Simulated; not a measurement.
# Li2Mn2O4, a composed functional: a self-consistent calculation at fixed positions

Program: an electronic-structure code (development build), plane waves with its own PAW datasets. The cell matches entry 1514015 of the Crystallography Open Database, at 1.019 times its volume per atom.

## Input

Lengths are in Å, energies in eV and positions fractional. Keys for the starting density, mixing and convergence are left out.

```yaml
crystal:
  lattice:
    - [4.60780805, 0.0, 0.0]
    - [0.0, 5.79057437, 0.0]
    - [0.0, 0.0, 2.82797364]
  atoms:
    - { symbol: Li, position: [0.25, 0.111, 0.25] }
    - { symbol: Li, position: [0.75, 0.889, 0.75] }
    - { symbol: Mn, position: [0.25, 0.6324, 0.25] }
    - { symbol: Mn, position: [0.75, 0.3676, 0.75] }
    - { symbol: O, position: [0.75, 0.1406, 0.25] }
    - { symbol: O, position: [0.25, 0.8594, 0.75] }
    - { symbol: O, position: [0.75, 0.5993, 0.25] }
    - { symbol: O, position: [0.25, 0.4007, 0.75] }
kpoints:
  mp_grid: { grid: [4, 3, 6], shift: [0.0, 0.5, 0.0] }
magnetization:
  spin_polarized: false
scf:
  occupations: { method: fermi_dirac }
  lower_state_search: "off"
hamiltonian:
  pseudopotentials: { kind: paw }
  xc: { exchange: r2scan, correlation: pbe }
basis:
  ecutwfc: 500
```

## Result

- Free energy: -10493.8814 eV per cell, -1311.7352 eV per atom (its zero depends on the PAW datasets)
- Energy extrapolated to zero smearing: -10493.7345 eV per cell
- Valence electrons: 60
- k-points at the start of the run: 24
- Spin: not polarised

Electrons near each atom are the smooth valence density's integral over a sphere (radii in Å: Li 1.40, Mn 1.40, O 0.95). The spheres may overlap, only waves up to 11 Å⁻¹ are summed, and the values aren't ionic charges.

| Atom | Electrons |
|---|---|
| Li 1 | 3.18 |
| Li 2 | 3.18 |
| Mn 3 | 15.09 |
| Mn 4 | 15.09 |
| O 5 | 5.73 |
| O 6 | 5.73 |
| O 7 | 5.72 |
| O 8 | 5.72 |

Long-wave Fourier components of the smooth valence density, as its integral over the cell times exp(-iG·r), in electrons:

| h k l | d, Å | Re | Im |
|---|---|---|---|
| 0 1 0 | 5.791 | -15.9 | 0.00 |
| 1 1 0 | 3.606 | 16.0 | 0.00 |
| 1 -1 0 | 3.606 | -16.0 | 0.00 |
| 0 2 0 | 2.895 | -0.15 | 0.00 |
| 0 1 1 | 2.541 | 9.88 | 0.00 |
| 0 1 -1 | 2.541 | -9.88 | 0.00 |
| 1 2 0 | 2.451 | -6.33 | 0.00 |
| 1 -2 0 | 2.451 | 6.33 | 0.00 |
| 1 0 1 | 2.410 | -5.93 | 0.00 |
| 1 0 -1 | 2.410 | 5.93 | 0.00 |
| 2 0 0 | 2.304 | -34.8 | 0.00 |
| 1 1 1 | 2.225 | 7.56 | 0.00 |
| 1 1 -1 | 2.225 | -7.56 | 0.00 |
| 1 -1 1 | 2.225 | 7.56 | 0.00 |

This state isn't known to be the ground state.
